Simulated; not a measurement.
# Bi2K6, PBE: a self-consistent calculation at fixed positions

Program: an electronic-structure code (development build), plane waves with its own PAW datasets. The cell is a crystal's, with a point defect. It was generated, and needn't be a real material.

## Input

Lengths are in Å, energies in eV and positions fractional. Keys for the starting density, mixing and convergence are left out.

```yaml
crystal:
  lattice:
    - [3.036514, 5.341493, -0.024424]
    - [-3.196733, 5.433996, -0.252839]
    - [0.404218, -0.283285, 10.563855]
  atoms:
    - { symbol: Bi, position: [0.360723, 0.293756, 0.250611] }
    - { symbol: K, position: [0.669077, 0.66288, 0.784048] }
    - { symbol: K, position: [0.994596, 0.004396, 0.206006] }
    - { symbol: K, position: [0.915662, 0.017259, 0.730733] }
    - { symbol: K, position: [0.401705, 0.248961, 0.58602] }
    - { symbol: Bi, position: [0.60229, 0.693697, 0.103909] }
    - { symbol: K, position: [0.313382, 0.338721, 0.93155] }
    - { symbol: K, position: [0.658552, 0.701405, 0.4164] }
kpoints:
  mp_grid: { grid: [4, 4, 2], shift: [0.0, 0.0, 0.5] }
magnetization:
  spin_polarized: false
scf:
  occupations: { method: fermi_dirac }
  lower_state_search: "off"
hamiltonian:
  pseudopotentials: { kind: paw }
  xc: pbe
basis:
  ecutwfc: 420
```

## Result

- Free energy: -34019.1617 eV per cell, -4252.3952 eV per atom (its zero depends on the PAW datasets)
- Energy extrapolated to zero smearing: -34019.0722 eV per cell
- Valence electrons: 84
- k-points at the start of the run: 16
- Spin: not polarised

Electrons near each atom are the smooth valence density's integral over a sphere (radii in Å: Bi 1.40, K 1.40). The spheres may overlap, only waves up to 11 Å⁻¹ are summed, and the values aren't ionic charges.

| Atom | Electrons |
|---|---|
| Bi 1 | 12.81 |
| K 2 | 7.87 |
| K 3 | 7.85 |
| K 4 | 7.85 |
| K 5 | 7.86 |
| Bi 6 | 12.81 |
| K 7 | 7.85 |
| K 8 | 7.84 |

Long-wave Fourier components of the smooth valence density, as the integral over the cell of the density times exp(-iG·r), in electrons:

| h k l | d, Å | Re | Im |
|---|---|---|---|
| 0 0 1 | 10.532 | 7.51 | -10.9 |
| 0 1 0 | 5.447 | -2.93 | -1.55 |
| 1 1 0 | 5.381 | -13.0 | 1.20 |
| 1 0 0 | 5.323 | -20.0 | 3.20 |
| 0 0 2 | 5.266 | -16.7 | -8.73 |
| 0 1 -1 | 5.027 | -3.91 | 3.26 |
| 1 1 -1 | 4.894 | 3.30 | -8.91 |
| 1 0 1 | 4.825 | -7.32 | 5.98 |
| 1 1 1 | 4.696 | -0.44 | -2.25 |
| 1 0 -1 | 4.680 | 4.67 | -7.62 |
| 0 1 1 | 4.670 | -4.87 | 6.57 |
| 0 1 -2 | 3.970 | -9.82 | 11.7 |
| 1 1 -2 | 3.863 | -6.95 | 0.83 |
| 1 0 2 | 3.817 | -7.60 | -0.06 |

This state isn't known to be the ground state.
